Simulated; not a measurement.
# Ag2Au, PBE: a self-consistent calculation at fixed positions

Program: an electronic-structure code (development build), plane waves with its own PAW datasets. The cell is a known structure type with other elements put in, then strained and with its atoms displaced. It was generated, and needn't be a real material.

## Input

Lengths are in Å, energies in eV and positions fractional. Keys for the starting density, mixing and convergence are left out.

```yaml
crystal:
  lattice:
    - [-0.048074, 3.609952, 0.014156]
    - [3.405804, -0.048074, 0.04983]
    - [1.614938, 1.762779, -4.421769]
  atoms:
    - { symbol: Ag, position: [0.355076, 0.360279, 0.343243] }
    - { symbol: Ag, position: [0.648737, 0.692671, 0.727063] }
    - { symbol: Au, position: [0.984684, 0.002871, 0.963381] }
kpoints:
  mp_grid: { grid: [5, 6, 4], shift: [0.0, 0.0, 0.5] }
magnetization:
  spin_polarized: false
scf:
  occupations: { method: fermi_dirac, width: 0.0207 }
  lower_state_search: "off"
hamiltonian:
  pseudopotentials: { kind: paw }
  xc: pbe
basis:
  ecutwfc: 420
```

## Result

- Free energy: -28329.6569 eV per cell, -9443.2190 eV per atom (its zero depends on the PAW datasets)
- Energy extrapolated to zero smearing: -28329.6564 eV per cell
- Valence electrons: 57
- k-points at the start of the run: 60
- Spin: not polarised

Electrons near each atom are the smooth valence density's integral over a sphere (radii in Å: Ag 1.40, Au 1.40). The spheres may overlap, only waves up to 11 Å⁻¹ are summed, and the values aren't ionic charges.

| Atom | Electrons |
|---|---|
| Ag 1 | 18.02 |
| Ag 2 | 18.25 |
| Au 3 | 17.95 |

Long-wave Fourier components of the smooth valence density, as its integral over the cell times exp(-iG·r), in electrons:

| h k l | d, Å | Re | Im |
|---|---|---|---|
| 0 0 1 | 4.452 | 3.84 | 5.88 |
| 1 0 0 | 3.355 | -3.66 | 1.43 |
| 1 0 1 | 3.335 | -1.86 | 7.43 |
| 0 1 0 | 3.211 | -0.72 | 1.98 |
| 0 1 1 | 3.149 | -3.26 | 8.80 |
| 1 -1 0 | 2.511 | 31.0 | 4.42 |
| 1 1 1 | 2.443 | 28.4 | -5.35 |
| 1 0 -1 | 2.302 | 27.3 | 2.79 |
| 1 0 2 | 2.283 | 24.7 | -3.91 |
| 0 1 -1 | 2.270 | 27.6 | -1.06 |
| 0 0 2 | 2.226 | -5.45 | 9.85 |
| 0 1 2 | 2.205 | 22.2 | -6.76 |
| 1 -1 1 | 2.202 | -1.10 | 3.37 |
| 1 -1 -1 | 2.173 | 3.83 | -2.57 |

This state isn't known to be the ground state.
